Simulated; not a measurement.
# Ag2Rb2Y2Se5S, PBE: a self-consistent calculation at fixed positions

Program: an electronic-structure code (development build), plane waves with its own PAW datasets. The cell is a crystal's, with a point defect. It was generated, and needn't be a real material.

## Input

Lengths are in Å, energies in eV and positions fractional. Keys for the starting density, mixing and convergence are left out.

```yaml
crystal:
  lattice:
    - [4.118183, 0.089987, 0.005036]
    - [1.890321, -7.810175, -0.032044]
    - [-0.013115, -0.047993, -10.720318]
  atoms:
    - { symbol: Ag, position: [0.457007, 0.074149, 0.7594] }
    - { symbol: Ag, position: [0.560798, 0.907433, 0.258221] }
    - { symbol: Rb, position: [0.744079, 0.53355, 0.746854] }
    - { symbol: Rb, position: [0.283548, 0.484772, 0.246976] }
    - { symbol: "Y", position: [0.989306, 0.008374, 0.991399] }
    - { symbol: "Y", position: [0.978205, 0.981712, 0.50496] }
    - { symbol: Se, position: [0.430818, 0.257446, 0.954109] }
    - { symbol: Se, position: [0.644253, 0.756527, 0.474349] }
    - { symbol: Se, position: [0.604721, 0.743372, 0.042123] }
    - { symbol: Se, position: [0.384821, 0.241282, 0.569411] }
    - { symbol: Se, position: [0.066654, 0.873064, 0.747358] }
    - { symbol: S, position: [0.943525, 0.102411, 0.245307] }
kpoints:
  mp_grid: { grid: [5, 3, 2], shift: [0.0, 0.5, 0.0] }
magnetization:
  spin_polarized: false
scf:
  occupations: { method: fermi_dirac, width: 0.058 }
  lower_state_search: "off"
hamiltonian:
  pseudopotentials: { kind: paw }
  xc: pbe
basis:
  ecutwfc: 420
```

## Result

- Free energy: -57673.3849 eV per cell, -4806.1154 eV per atom (its zero depends on the PAW datasets)
- Energy extrapolated to zero smearing: -57673.3221 eV per cell
- Valence electrons: 164
- k-points at the start of the run: 16
- Spin: not polarised

Electrons near each atom are the smooth valence density's integral over a sphere (radii in Å: Ag 1.40, Rb 1.40, Y 1.40, Se 1.40, S 1.32). The spheres may overlap, only waves up to 11 Å⁻¹ are summed, and the values aren't ionic charges.

| Atom | Electrons |
|---|---|
| Ag 1 | 18.25 |
| Ag 2 | 18.10 |
| Rb 3 | 7.46 |
| Rb 4 | 7.44 |
| Y 5 | 8.80 |
| Y 6 | 8.92 |
| Se 7 | 15.05 |
| Se 8 | 15.14 |
| Se 9 | 14.97 |
| Se 10 | 15.04 |
| Se 11 | 15.15 |
| S 12 | 5.27 |

Long-wave Fourier components of the smooth valence density, as its integral over the cell times exp(-iG·r), in electrons:

| h k l | d, Å | Re | Im |
|---|---|---|---|
| 0 0 1 | 10.720 | 0.51 | 15.1 |
| 0 1 0 | 7.849 | 49.3 | 10.8 |
| 0 1 1 | 6.360 | 15.4 | 4.34 |
| 0 1 -1 | 6.307 | -20.3 | -11.9 |
| 0 0 2 | 5.360 | -2.06 | -3.02 |
| 0 1 2 | 4.445 | -13.0 | -1.50 |
| 0 1 -2 | 4.408 | -12.7 | -7.15 |
| 1 0 0 | 4.024 | -39.8 | 3.36 |
| 1 1 0 | 3.939 | -31.9 | 8.42 |
| 0 2 0 | 3.925 | -11.4 | 10.1 |
| 1 0 -1 | 3.772 | -18.0 | -6.53 |
| 1 0 1 | 3.762 | 8.98 | 4.64 |
| 1 1 1 | 3.698 | -5.19 | 4.85 |
| 1 1 -1 | 3.697 | 18.0 | -6.32 |

This state isn't known to be the ground state.
